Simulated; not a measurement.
# Pd8, RPBE: a self-consistent calculation at fixed positions

Program: an electronic-structure code (development build), plane waves with its own PAW datasets. The cell is disordered. It was generated, and needn't be a real material.

## Input

Lengths are in Å, energies in eV and positions fractional. Keys for the starting density, mixing and convergence are left out.

```yaml
crystal:
  lattice:
    - [4.518326, 0.171166, -0.501664]
    - [-0.786489, 5.177196, 1.081267]
    - [-0.858419, -0.318405, 5.129822]
  atoms:
    - { symbol: Pd, position: [0.864606, 0.986999, 0.084855] }
    - { symbol: Pd, position: [0.935454, 0.474187, 0.795073] }
    - { symbol: Pd, position: [0.685572, 0.870283, 0.505901] }
    - { symbol: Pd, position: [0.491085, 0.63604, 0.892365] }
    - { symbol: Pd, position: [0.273445, 0.155263, 0.461621] }
    - { symbol: Pd, position: [0.350035, 0.157213, 0.955242] }
    - { symbol: Pd, position: [0.225082, 0.614574, 0.257804] }
    - { symbol: Pd, position: [0.740237, 0.361715, 0.319061] }
kpoints:
  mp_grid: { grid: [4, 4, 4], shift: [0.5, 0.0, 0.0] }
magnetization:
  spin_polarized: false
scf:
  occupations: { method: fermi_dirac }
  lower_state_search: "off"
hamiltonian:
  pseudopotentials: { kind: paw }
  xc: rpbe
basis:
  ecutwfc: 420
```

## Result

- Free energy: -55840.4064 eV per cell, -6980.0508 eV per atom (its zero depends on the PAW datasets)
- Energy extrapolated to zero smearing: -55840.2240 eV per cell
- Valence electrons: 144
- k-points at the start of the run: 32
- Spin: not polarised

Electrons near each atom are the smooth valence density's integral over a sphere (radii in Å: Pd 1.40). The spheres may overlap, only waves up to 11 Å⁻¹ are summed, and the values aren't ionic charges.

| Atom | Electrons |
|---|---|
| Pd 1 | 17.59 |
| Pd 2 | 17.48 |
| Pd 3 | 17.49 |
| Pd 4 | 17.64 |
| Pd 5 | 17.55 |
| Pd 6 | 17.58 |
| Pd 7 | 17.51 |
| Pd 8 | 17.65 |

Long-wave Fourier components of the smooth valence density, as its integral over the cell times exp(-iG·r), in electrons:

| h k l | d, Å | Re | Im |
|---|---|---|---|
| 0 1 0 | 5.252 | -3.82 | -5.63 |
| 0 0 1 | 4.965 | 6.68 | -11.4 |
| 1 0 0 | 4.356 | -6.56 | 3.20 |
| 0 1 1 | 3.877 | -8.56 | -4.20 |
| 1 0 -1 | 3.797 | 1.70 | -0.98 |
| 1 -1 0 | 3.515 | 4.62 | 6.44 |
| 0 1 -1 | 3.388 | -0.26 | 8.38 |
| 1 -1 -1 | 3.385 | 2.82 | -2.50 |
| 1 1 0 | 3.212 | -12.9 | -2.99 |
| 1 0 1 | 2.921 | -0.59 | -8.08 |
| 1 1 -1 | 2.841 | -2.58 | 26.1 |
| 0 2 0 | 2.626 | 9.64 | -14.1 |
| 1 1 1 | 2.572 | 28.9 | -17.4 |
| 1 -1 1 | 2.534 | 5.58 | 6.85 |

This state isn't known to be the ground state.
